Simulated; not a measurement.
# Ca4C6Li2H2, a composed functional: a self-consistent calculation at fixed positions

Program: an electronic-structure code (development build), plane waves with its own PAW datasets. The cell is a slab in vacuum. It was generated, and needn't be a real material.

## Input

Lengths are in Å, energies in eV and positions fractional. Keys for the starting density, mixing and convergence are left out.

```yaml
crystal:
  lattice:
    - [3.63668, 0.0, 0.0]
    - [0.070107, -9.617196, 0.0]
    - [0.0, 0.0, 20.69488555]
  atoms:
    - { symbol: Ca, position: [0.458436, 0.118418, 0.41865035] }
    - { symbol: Ca, position: [0.448184, 0.959067, 0.56771675] }
    - { symbol: Ca, position: [0.499887, 0.744375, 0.41322893] }
    - { symbol: Ca, position: [0.446486, 0.451643, 0.50108689] }
    - { symbol: C, position: [0.004849, 0.567203, 0.4107295] }
    - { symbol: C, position: [0.942151, 0.474225, 0.5892705] }
    - { symbol: C, position: [0.954698, 0.291152, 0.41856649] }
    - { symbol: C, position: [0.973178, 0.94321, 0.48129333] }
    - { symbol: C, position: [0.011747, 0.93905, 0.41199876] }
    - { symbol: C, position: [0.001901, 0.432488, 0.4115526] }
    - { symbol: Li, position: [0.958981, 0.699604, 0.5280189] }
    - { symbol: Li, position: [0.988719, 0.2107, 0.53038807] }
    - { symbol: H, position: [0.455303, 0.711572, 0.53150752] }
    - { symbol: H, position: [0.475715, 0.199165, 0.53309674] }
kpoints:
  mp_grid: { grid: [5, 2, 1], shift: [0.5, 0.5, 0.0] }
magnetization:
  spin_polarized: false
scf:
  occupations: { method: fermi_dirac, width: 0.043 }
  lower_state_search: "off"
hamiltonian:
  pseudopotentials: { kind: paw }
  xc: { exchange: { rpbe: 0.44, b88: 0.56 }, correlation: pbe }
efield:
  axis: 3
  dipole_correction: true
basis:
  ecutwfc: 420
```

## Result

- Free energy: -9232.2959 eV per cell, -659.4497 eV per atom (its zero depends on the PAW datasets)
- Energy extrapolated to zero smearing: -9232.2464 eV per cell
- Valence electrons: 72
- k-points at the start of the run: 5
- Spin: not polarised

Electrons near each atom are the smooth valence density's integral over a sphere (radii in Å: Ca 1.40, C 1.06, Li 1.40, H 0.66). The spheres may overlap, only waves up to 11 Å⁻¹ are summed, and the values aren't ionic charges.

| Atom | Electrons |
|---|---|
| Ca 1 | 8.60 |
| Ca 2 | 8.46 |
| Ca 3 | 8.52 |
| Ca 4 | 8.56 |
| C 5 | 4.17 |
| C 6 | 3.12 |
| C 7 | 3.99 |
| C 8 | 3.87 |
| C 9 | 3.87 |
| C 10 | 4.58 |
| Li 11 | 2.83 |
| Li 12 | 2.83 |
| H 13 | 0.66 |
| H 14 | 0.66 |

Long-wave Fourier components of the smooth valence density, as its integral over the cell times exp(-iG·r), in electrons:

| h k l | d, Å | Re | Im |
|---|---|---|---|
| 0 0 1 | 20.695 | -64.4 | -10.9 |
| 0 0 2 | 10.347 | 44.3 | 17.5 |
| 0 1 0 | 9.617 | 1.47 | 0.83 |
| 0 1 1 | 8.722 | -0.95 | -0.31 |
| 0 1 -1 | 8.722 | -1.43 | -0.65 |
| 0 1 2 | 7.044 | 0.14 | -0.89 |
| 0 1 -2 | 7.044 | 0.50 | 0.03 |
| 0 0 3 | 6.898 | -19.1 | -17.4 |
| 0 1 3 | 5.605 | 0.93 | 2.39 |
| 0 1 -3 | 5.605 | 1.49 | 0.59 |
| 0 0 4 | 5.174 | -3.10 | 11.0 |
| 0 2 0 | 4.809 | 9.77 | 3.47 |
| 0 2 1 | 4.684 | -12.2 | 0.96 |
| 0 2 -1 | 4.684 | -5.85 | -7.89 |

This state isn't known to be the ground state.
